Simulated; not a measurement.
# Ti2Na2Sb2, r2SCAN: a self-consistent calculation at fixed positions

Program: an electronic-structure code (development build), plane waves with its own PAW datasets. The cell is disordered. It was generated, and needn't be a real material.

## Input

Lengths are in Å, energies in eV and positions fractional. Keys for the starting density, mixing and convergence are left out.

```yaml
crystal:
  lattice:
    - [5.232082, 0.401482, -0.3883]
    - [-0.120843, 6.042498, -0.650395]
    - [0.052743, 1.302111, 5.191582]
  atoms:
    - { symbol: Ti, position: [0.67765, 0.486732, 0.350497] }
    - { symbol: Ti, position: [0.282253, 0.128813, 0.382183] }
    - { symbol: Na, position: [0.426214, 0.348762, 0.855567] }
    - { symbol: Na, position: [0.372542, 0.844898, 0.926932] }
    - { symbol: Sb, position: [0.904973, 0.589168, 0.86472] }
    - { symbol: Sb, position: [0.164019, 0.667047, 0.421517] }
kpoints:
  mp_grid: { grid: [4, 3, 4], shift: [0.5, 0.0, 0.5] }
magnetization:
  spin_polarized: false
scf:
  occupations: { method: cold, width: 0.0153 }
  lower_state_search: "off"
hamiltonian:
  pseudopotentials: { kind: paw }
  xc: r2scan
basis:
  ecutwfc: 500
```

## Result

- Free energy: -20980.5081 eV per cell, -3496.7513 eV per atom (its zero depends on the PAW datasets)
- Energy extrapolated to zero smearing: -20980.5080 eV per cell
- Valence electrons: 72
- k-points at the start of the run: 24
- Spin: not polarised

Electrons near each atom are the smooth valence density's integral over a sphere (radii in Å: Ti 1.40, Na 1.40, Sb 1.40). The spheres may overlap, only waves up to 11 Å⁻¹ are summed, and the values aren't ionic charges.

| Atom | Electrons |
|---|---|
| Ti 1 | 10.56 |
| Ti 2 | 10.46 |
| Na 3 | 8.44 |
| Na 4 | 8.37 |
| Sb 5 | 13.17 |
| Sb 6 | 13.22 |

Long-wave Fourier components of the smooth valence density, as its integral over the cell times exp(-iG·r), in electrons:

| h k l | d, Å | Re | Im |
|---|---|---|---|
| 0 1 0 | 6.005 | -20.7 | 9.76 |
| 0 0 1 | 5.294 | -3.88 | -1.51 |
| 1 0 0 | 5.244 | -2.40 | -13.5 |
| 0 1 1 | 4.282 | -2.41 | -0.61 |
| 1 1 0 | 4.096 | -5.82 | -2.77 |
| 1 0 -1 | 3.828 | -0.55 | 6.08 |
| 1 -1 0 | 3.818 | -7.54 | -26.9 |
| 0 1 -1 | 3.720 | 3.02 | 5.18 |
| 1 0 1 | 3.631 | -7.16 | 7.35 |
| 1 1 1 | 3.329 | -12.3 | -9.40 |
| 1 -1 -1 | 3.304 | 0.29 | 4.24 |
| 1 1 -1 | 3.157 | 0.23 | 3.92 |
| 0 2 0 | 3.003 | 1.55 | -9.12 |
| 1 -1 1 | 2.925 | -2.90 | 0.72 |

This state isn't known to be the ground state.
